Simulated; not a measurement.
# Ag2Si2Sr, PBE: a self-consistent calculation at fixed positions

Program: an electronic-structure code (development build), plane waves with its own PAW datasets. The cell is a known structure type with other elements put in, then strained and with its atoms displaced. It was generated, and needn't be a real material.

## Input

Lengths are in Å, energies in eV and positions fractional. Keys for the starting density, mixing and convergence are left out.

```yaml
crystal:
  lattice:
    - [-0.014747, 4.355308, -0.048911]
    - [4.464665, -0.014747, 0.01219]
    - [2.210446, 2.228508, -5.339486]
  atoms:
    - { symbol: Ag, position: [0.830622, 0.264155, 0.463238] }
    - { symbol: Ag, position: [0.27672, 0.804161, 0.469226] }
    - { symbol: Si, position: [0.427985, 0.41482, 0.228499] }
    - { symbol: Si, position: [0.626786, 0.59395, 0.760121] }
    - { symbol: Sr, position: [0.017052, 0.061396, 0.985528] }
kpoints:
  mp_grid: { grid: [5, 5, 4], shift: [0.0, 0.5, 0.5] }
magnetization:
  spin_polarized: false
scf:
  occupations: { method: fermi_dirac }
  lower_state_search: "off"
hamiltonian:
  pseudopotentials: { kind: paw }
  xc: pbe
basis:
  ecutwfc: 420
```

## Result

- Free energy: -19998.0440 eV per cell, -3999.6088 eV per atom (its zero depends on the PAW datasets)
- Energy extrapolated to zero smearing: -19998.0090 eV per cell
- Valence electrons: 56
- k-points at the start of the run: 50
- Spin: not polarised

Electrons near each atom are the smooth valence density's integral over a sphere (radii in Å: Ag 1.40, Si 1.40, Sr 1.40). The spheres may overlap, only waves up to 11 Å⁻¹ are summed, and the values aren't ionic charges.

| Atom | Electrons |
|---|---|
| Ag 1 | 18.22 |
| Ag 2 | 18.19 |
| Si 3 | 3.41 |
| Si 4 | 3.21 |
| Sr 5 | 8.07 |

Long-wave Fourier components of the smooth valence density, as its integral over the cell times exp(-iG·r), in electrons:

| h k l | d, Å | Re | Im |
|---|---|---|---|
| 0 0 1 | 5.320 | -24.2 | -6.25 |
| 0 1 0 | 4.125 | 6.03 | -3.10 |
| 0 1 1 | 4.109 | -0.88 | -1.86 |
| 1 0 1 | 4.062 | -0.90 | 0.83 |
| 1 0 0 | 3.999 | 7.70 | -1.77 |
| 1 -1 0 | 3.128 | -17.7 | 4.03 |
| 1 1 1 | 3.107 | -17.8 | 6.40 |
| 0 1 -1 | 2.784 | 2.12 | -0.92 |
| 1 0 2 | 2.780 | 8.37 | 0.48 |
| 0 1 2 | 2.770 | 9.00 | 0.02 |
| 1 0 -1 | 2.721 | 0.95 | 1.35 |
| 1 -1 1 | 2.720 | 26.4 | 3.43 |
| 1 1 2 | 2.697 | 26.5 | -4.15 |
| 1 -1 -1 | 2.673 | 24.6 | -6.47 |

This state isn't known to be the ground state.
